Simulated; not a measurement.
# BiSbAg2K4, a composed functional: a self-consistent calculation at fixed positions

Program: an electronic-structure code (development build), plane waves with its own PAW datasets. The cell is a crystal's, with a point defect. It was generated, and needn't be a real material.

## Input

Lengths are in Å, energies in eV and positions fractional. Keys for the starting density, mixing and convergence are left out.

```yaml
crystal:
  lattice:
    - [5.325009, 4.249706, -0.100493]
    - [5.32531, -4.250087, -0.013049]
    - [0.068061, 0.066052, -6.193936]
  atoms:
    - { symbol: Bi, position: [0.236059, 0.775667, 0.761448] }
    - { symbol: Sb, position: [0.792232, 0.220316, 0.257407] }
    - { symbol: Ag, position: [0.512085, 0.509366, 0.00218] }
    - { symbol: Ag, position: [0.544788, 0.494617, 0.495335] }
    - { symbol: K, position: [0.660643, 0.981939, 0.788869] }
    - { symbol: K, position: [0.308975, 0.003056, 0.208864] }
    - { symbol: K, position: [0.9751, 0.688316, 0.279147] }
    - { symbol: K, position: [0.020666, 0.337963, 0.786919] }
kpoints:
  mp_grid: { grid: [3, 3, 3], shift: [0.0, 0.5, 0.5] }
magnetization:
  spin_polarized: false
scf:
  occupations: { method: fermi_dirac }
  lower_state_search: "off"
hamiltonian:
  pseudopotentials: { kind: paw }
  xc: { exchange: r2scan, correlation: pbe }
basis:
  ecutwfc: 500
```

## Result

- Free energy: -40288.3964 eV per cell, -5036.0496 eV per atom (its zero depends on the PAW datasets)
- Energy extrapolated to zero smearing: -40288.3964 eV per cell
- Valence electrons: 104
- k-points at the start of the run: 14
- Spin: not polarised

Electrons near each atom are the smooth valence density's integral over a sphere (radii in Å: Bi 1.40, Sb 1.40, Ag 1.40, K 1.40). The spheres may overlap, only waves up to 11 Å⁻¹ are summed, and the values aren't ionic charges.

| Atom | Electrons |
|---|---|
| Bi 1 | 12.95 |
| Sb 2 | 13.15 |
| Ag 3 | 18.00 |
| Ag 4 | 18.01 |
| K 5 | 7.84 |
| K 6 | 7.85 |
| K 7 | 7.84 |
| K 8 | 7.84 |

Long-wave Fourier components of the smooth valence density, as its integral over the cell times exp(-iG·r), in electrons:

| h k l | d, Å | Re | Im |
|---|---|---|---|
| 0 1 0 | 6.644 | -21.7 | 1.49 |
| 1 0 0 | 6.641 | -21.0 | 5.55 |
| 0 0 1 | 6.192 | 4.39 | -1.14 |
| 1 1 0 | 5.324 | 41.8 | -8.65 |
| 1 0 1 | 4.598 | 11.4 | -7.76 |
| 0 1 -1 | 4.536 | 14.9 | 1.20 |
| 0 1 1 | 4.523 | -8.96 | -0.14 |
| 1 0 -1 | 4.463 | -14.7 | -2.49 |
| 1 -1 0 | 4.249 | -0.07 | -3.28 |
| 1 1 1 | 4.081 | -1.84 | -4.20 |
| 1 1 -1 | 3.994 | -0.68 | 2.68 |
| 1 -1 1 | 3.538 | -15.1 | 3.81 |
| 1 -1 -1 | 3.470 | 13.1 | 7.77 |
| 0 2 0 | 3.322 | 14.2 | 0.65 |

This state isn't known to be the ground state.
